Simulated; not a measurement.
# IrO6Ba2Sr, a composed functional: a self-consistent calculation at fixed positions

Program: an electronic-structure code (development build), plane waves with its own PAW datasets. The cell matches entry 4030607 of the Crystallography Open Database, at 1.020 times its volume per atom.

## Input

Lengths are in Å, energies in eV and positions fractional. Keys for the starting density, mixing and convergence are left out.

```yaml
crystal:
  lattice:
    - [6.06407, 0.0, 0.0]
    - [2.987931, 5.276858, 0.0]
    - [2.987931, 1.741812, 4.981092]
  atoms:
    - { symbol: Ir, position: [0.5, 0.5, 0.5] }
    - { symbol: O, position: [0.7222, 0.7222, 0.2747] }
    - { symbol: O, position: [0.2747, 0.7222, 0.7222] }
    - { symbol: O, position: [0.7222, 0.2747, 0.7222] }
    - { symbol: O, position: [0.2778, 0.2778, 0.7253] }
    - { symbol: O, position: [0.2778, 0.7253, 0.2778] }
    - { symbol: O, position: [0.7253, 0.2778, 0.2778] }
    - { symbol: Ba, position: [0.2505, 0.2505, 0.2505] }
    - { symbol: Ba, position: [0.7495, 0.7495, 0.7495] }
    - { symbol: Sr, position: [0.0, 0.0, 0.0] }
kpoints:
  mp_grid: { grid: [2, 2, 2], shift: [0, 0, 0] }
magnetization:
  spin_polarized: false
scf:
  occupations: { method: fermi_dirac, width: 0.0729 }
hamiltonian:
  pseudopotentials: { kind: paw }
  xc:
    exchange: pbe
    correlation: pbe
    exx: { coeff: 0.389, omega: 0.246 }
basis:
  ecutwfc: 420
```

## Result

The hybrid ran on the mesh above. Its free energy and density were then corrected to a 4×4×4 mesh, by adding the change that a PBE run showed between the two meshes.

- Free energy: -30806.2352 eV per cell, -3080.6235 eV per atom (its zero depends on the PAW datasets)
- Valence electrons: 83
- k-points at the start of the run: 4
- Spin: not polarised

Electrons near each atom are the smooth valence density's integral over a sphere (radii in Å: Ir 1.40, O 0.95, Ba 1.40, Sr 1.40). The spheres may overlap, only waves up to 11 Å⁻¹ are summed, and the values aren't ionic charges.

| Atom | Electrons |
|---|---|
| Ir 1 | 16.98 |
| O 2 | 5.73 |
| O 3 | 5.73 |
| O 4 | 5.73 |
| O 5 | 5.73 |
| O 6 | 5.73 |
| O 7 | 5.73 |
| Ba 8 | 7.29 |
| Ba 9 | 7.29 |
| Sr 10 | 8.25 |

Long-wave Fourier components of the smooth valence density, as its integral over the cell times exp(-iG·r), in electrons:

| h k l | d, Å | Re | Im |
|---|---|---|---|
| 0 0 1 | 4.981 | -11.8 | 0.00 |
| 0 1 0 | 4.981 | -11.8 | 0.00 |
| 1 0 0 | 4.981 | -11.8 | 0.00 |
| 1 1 1 | 4.933 | -12.4 | 0.00 |
| 1 1 0 | 4.303 | 19.2 | 0.00 |
| 0 1 1 | 4.303 | 19.2 | 0.00 |
| 1 0 1 | 4.303 | 19.2 | 0.00 |
| 0 1 -1 | 3.054 | 13.4 | 0.00 |
| 1 0 -1 | 3.054 | 13.4 | 0.00 |
| 1 -1 0 | 3.054 | 13.4 | 0.00 |
| 1 2 1 | 3.032 | 13.3 | 0.00 |
| 2 1 1 | 3.032 | 13.3 | 0.00 |
| 1 1 2 | 3.032 | 13.3 | 0.00 |
| 1 1 -1 | 2.604 | -2.99 | 0.00 |

This state isn't known to be the ground state.
